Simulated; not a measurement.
# AlB2Cl6Na, PBE: a self-consistent calculation at fixed positions

Program: an electronic-structure code (development build), plane waves with its own PAW datasets. The cell is a known structure type with other elements put in, at an estimated volume. It was generated, and needn't be a real material.

## Input

Lengths are in Å, energies in eV and positions fractional. Keys for the starting density, mixing and convergence are left out.

```yaml
crystal:
  lattice:
    - [0.0, 4.639694, 4.639694]
    - [4.639694, 0.0, 4.639694]
    - [4.639694, 4.639694, 0.0]
  atoms:
    - { symbol: Al, position: [0.5, 0.5, 0.5] }
    - { symbol: B, position: [0.25, 0.25, 0.25] }
    - { symbol: B, position: [0.75, 0.75, 0.75] }
    - { symbol: Cl, position: [0.73859, 0.26141, 0.26141] }
    - { symbol: Cl, position: [0.26141, 0.73859, 0.26141] }
    - { symbol: Cl, position: [0.26141, 0.73859, 0.73859] }
    - { symbol: Cl, position: [0.73859, 0.26141, 0.73859] }
    - { symbol: Cl, position: [0.26141, 0.26141, 0.73859] }
    - { symbol: Cl, position: [0.73859, 0.73859, 0.26141] }
    - { symbol: Na, position: [0.0, 0.0, 0.0] }
kpoints:
  mp_grid: { grid: [4, 4, 4], shift: [0.0, 0.0, 0.0] }
magnetization:
  spin_polarized: false
scf:
  occupations: { method: fermi_dirac }
  lower_state_search: "off"
hamiltonian:
  pseudopotentials: { kind: paw }
  xc: pbe
basis:
  ecutwfc: 420
```

## Result

- Free energy: -8812.5430 eV per cell, -881.2543 eV per atom (its zero depends on the PAW datasets)
- Energy extrapolated to zero smearing: -8812.5428 eV per cell
- Valence electrons: 60
- k-points at the start of the run: 8
- Spin: not polarised

Electrons near each atom are the smooth valence density's integral over a sphere (radii in Å: Al 1.40, B 1.15, Cl 1.28, Na 1.40). The spheres may overlap, only waves up to 11 Å⁻¹ are summed, and the values aren't ionic charges.

| Atom | Electrons |
|---|---|
| Al 1 | 3.04 |
| B 2 | 1.68 |
| B 3 | 1.68 |
| Cl 4 | 6.30 |
| Cl 5 | 6.30 |
| Cl 6 | 6.30 |
| Cl 7 | 6.30 |
| Cl 8 | 6.30 |
| Cl 9 | 6.30 |
| Na 10 | 8.79 |

Long-wave Fourier components of the smooth valence density, as its integral over the cell times exp(-iG·r), in electrons:

| h k l | d, Å | Re | Im |
|---|---|---|---|
| 0 0 1 | 5.357 | 3.80 | 0.00 |
| 0 1 0 | 5.357 | 3.80 | 0.00 |
| 1 0 0 | 5.357 | 3.80 | 0.00 |
| 1 1 1 | 5.357 | 3.80 | 0.00 |
| 0 1 1 | 4.640 | 16.1 | 0.00 |
| 1 0 1 | 4.640 | 16.1 | 0.00 |
| 1 1 0 | 4.640 | 16.1 | 0.00 |
| 0 1 -1 | 3.281 | 2.03 | 0.00 |
| 1 0 -1 | 3.281 | 2.03 | 0.00 |
| 1 1 2 | 3.281 | 2.03 | 0.00 |
| 1 -1 0 | 3.281 | 2.03 | 0.00 |
| 1 2 1 | 3.281 | 2.03 | 0.00 |
| 2 1 1 | 3.281 | 2.03 | 0.00 |
| 1 1 -1 | 2.798 | 6.58 | 0.00 |

This state isn't known to be the ground state.
